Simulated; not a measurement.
# BiZnCs2C6, PBEsol: a self-consistent calculation at fixed positions

Program: an electronic-structure code (development build), plane waves with its own PAW datasets. The cell is a known structure type with other elements put in, at an estimated volume. It was generated, and needn't be a real material.

## Input

Lengths are in Å, energies in eV and positions fractional. Keys for the starting density, mixing and convergence are left out.

```yaml
crystal:
  lattice:
    - [0.0, 4.541447, 4.541447]
    - [4.541447, 0.0, 4.541447]
    - [4.541447, 4.541447, 0.0]
  atoms:
    - { symbol: Bi, position: [0.0, 0.0, 0.0] }
    - { symbol: Zn, position: [0.5, 0.5, 0.5] }
    - { symbol: Cs, position: [0.25, 0.25, 0.25] }
    - { symbol: Cs, position: [0.75, 0.75, 0.75] }
    - { symbol: C, position: [0.25055, 0.74945, 0.25055] }
    - { symbol: C, position: [0.25055, 0.74945, 0.74945] }
    - { symbol: C, position: [0.74945, 0.25055, 0.74945] }
    - { symbol: C, position: [0.74945, 0.25055, 0.25055] }
    - { symbol: C, position: [0.25055, 0.25055, 0.74945] }
    - { symbol: C, position: [0.74945, 0.74945, 0.25055] }
kpoints:
  mp_grid: { grid: [4, 4, 4], shift: [0.0, 0.0, 0.0] }
magnetization:
  spin_polarized: false
scf:
  occupations: { method: fermi_dirac, width: 0.068 }
  lower_state_search: "off"
hamiltonian:
  pseudopotentials: { kind: paw }
  xc: pbesol
basis:
  ecutwfc: 420
```

## Result

- Free energy: -28144.9155 eV per cell, -2814.4915 eV per atom (its zero depends on the PAW datasets)
- Energy extrapolated to zero smearing: -28144.8227 eV per cell
- Valence electrons: 69
- k-points at the start of the run: 8
- Spin: not polarised

Electrons near each atom are the smooth valence density's integral over a sphere (radii in Å: Bi 1.40, Zn 1.40, Cs 1.40, C 1.06). The spheres may overlap, only waves up to 11 Å⁻¹ are summed, and the values aren't ionic charges.

| Atom | Electrons |
|---|---|
| Bi 1 | 13.10 |
| Zn 2 | 11.37 |
| Cs 3 | 6.73 |
| Cs 4 | 6.73 |
| C 5 | 3.22 |
| C 6 | 3.22 |
| C 7 | 3.22 |
| C 8 | 3.22 |
| C 9 | 3.22 |
| C 10 | 3.22 |

Long-wave Fourier components of the smooth valence density, as its integral over the cell times exp(-iG·r), in electrons:

| h k l | d, Å | Re | Im |
|---|---|---|---|
| 0 0 1 | 5.244 | 1.20 | 0.00 |
| 0 1 0 | 5.244 | 1.20 | 0.00 |
| 1 0 0 | 5.244 | 1.20 | 0.00 |
| 1 1 1 | 5.244 | 1.20 | 0.00 |
| 0 1 1 | 4.541 | 16.2 | 0.00 |
| 1 0 1 | 4.541 | 16.2 | 0.00 |
| 1 1 0 | 4.541 | 16.2 | 0.00 |
| 0 1 -1 | 3.211 | 19.0 | 0.00 |
| 1 0 -1 | 3.211 | 19.0 | 0.00 |
| 1 1 2 | 3.211 | 19.0 | 0.00 |
| 1 -1 0 | 3.211 | 19.0 | 0.00 |
| 1 2 1 | 3.211 | 19.0 | 0.00 |
| 2 1 1 | 3.211 | 19.0 | 0.00 |
| 0 1 2 | 2.739 | -0.84 | 0.00 |

This state isn't known to be the ground state.
